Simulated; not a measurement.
# Pt3Sc, PBE: a self-consistent calculation at fixed positions

Program: an electronic-structure code (development build), plane waves with its own PAW datasets. The cell is a known structure type with other elements put in, then strained and with its atoms displaced. It was generated, and needn't be a real material.

## Input

Lengths are in Å, energies in eV and positions fractional. Keys for the starting density, mixing and convergence are left out.

```yaml
crystal:
  lattice:
    - [4.080453, 0.005105, -0.087176]
    - [0.005105, 4.043584, 0.093714]
    - [-0.087176, 0.093714, 4.037476]
  atoms:
    - { symbol: Pt, position: [0.983141, 0.490199, 0.505252] }
    - { symbol: Pt, position: [0.509885, 0.003668, 0.487381] }
    - { symbol: Pt, position: [0.51669, 0.525014, 0.018673] }
    - { symbol: Sc, position: [0.968851, 0.988254, 0.989725] }
kpoints:
  mp_grid: { grid: [5, 5, 5], shift: [0.0, 0.0, 0.5] }
magnetization:
  spin_polarized: false
scf:
  occupations: { method: cold, width: 0.2422 }
  lower_state_search: "off"
hamiltonian:
  pseudopotentials: { kind: paw }
  xc: pbe
basis:
  ecutwfc: 420
```

## Result

- Free energy: -39708.6268 eV per cell, -9927.1567 eV per atom (its zero depends on the PAW datasets)
- Energy extrapolated to zero smearing: -39708.6290 eV per cell
- Valence electrons: 65
- k-points at the start of the run: 63
- Spin: not polarised

Electrons near each atom are the smooth valence density's integral over a sphere (radii in Å: Pt 1.40, Sc 1.40). The spheres may overlap, only waves up to 11 Å⁻¹ are summed, and the values aren't ionic charges.

| Atom | Electrons |
|---|---|
| Pt 1 | 17.01 |
| Pt 2 | 17.01 |
| Pt 3 | 17.02 |
| Sc 4 | 9.76 |

Long-wave Fourier components of the smooth valence density, as its integral over the cell times exp(-iG·r), in electrons:

| h k l | d, Å | Re | Im |
|---|---|---|---|
| 1 0 0 | 4.078 | -5.80 | 5.25 |
| 0 1 0 | 4.040 | -5.49 | 1.56 |
| 0 0 1 | 4.031 | -5.71 | -1.68 |
| 1 0 -1 | 2.931 | -4.49 | -2.26 |
| 0 1 1 | 2.922 | -4.07 | 3.45 |
| 1 1 0 | 2.876 | -4.75 | -1.91 |
| 1 -1 0 | 2.864 | -4.37 | 1.25 |
| 1 0 1 | 2.807 | -4.16 | 3.23 |
| 0 1 -1 | 2.790 | -4.19 | 2.47 |
| 1 -1 -1 | 2.408 | 30.2 | 1.37 |
| 1 1 1 | 2.344 | 28.4 | -0.36 |
| 1 1 -1 | 2.338 | 28.8 | 0.11 |
| 1 -1 1 | 2.268 | 27.9 | 0.77 |
| 2 0 0 | 2.039 | 23.2 | 0.78 |

This state isn't known to be the ground state.
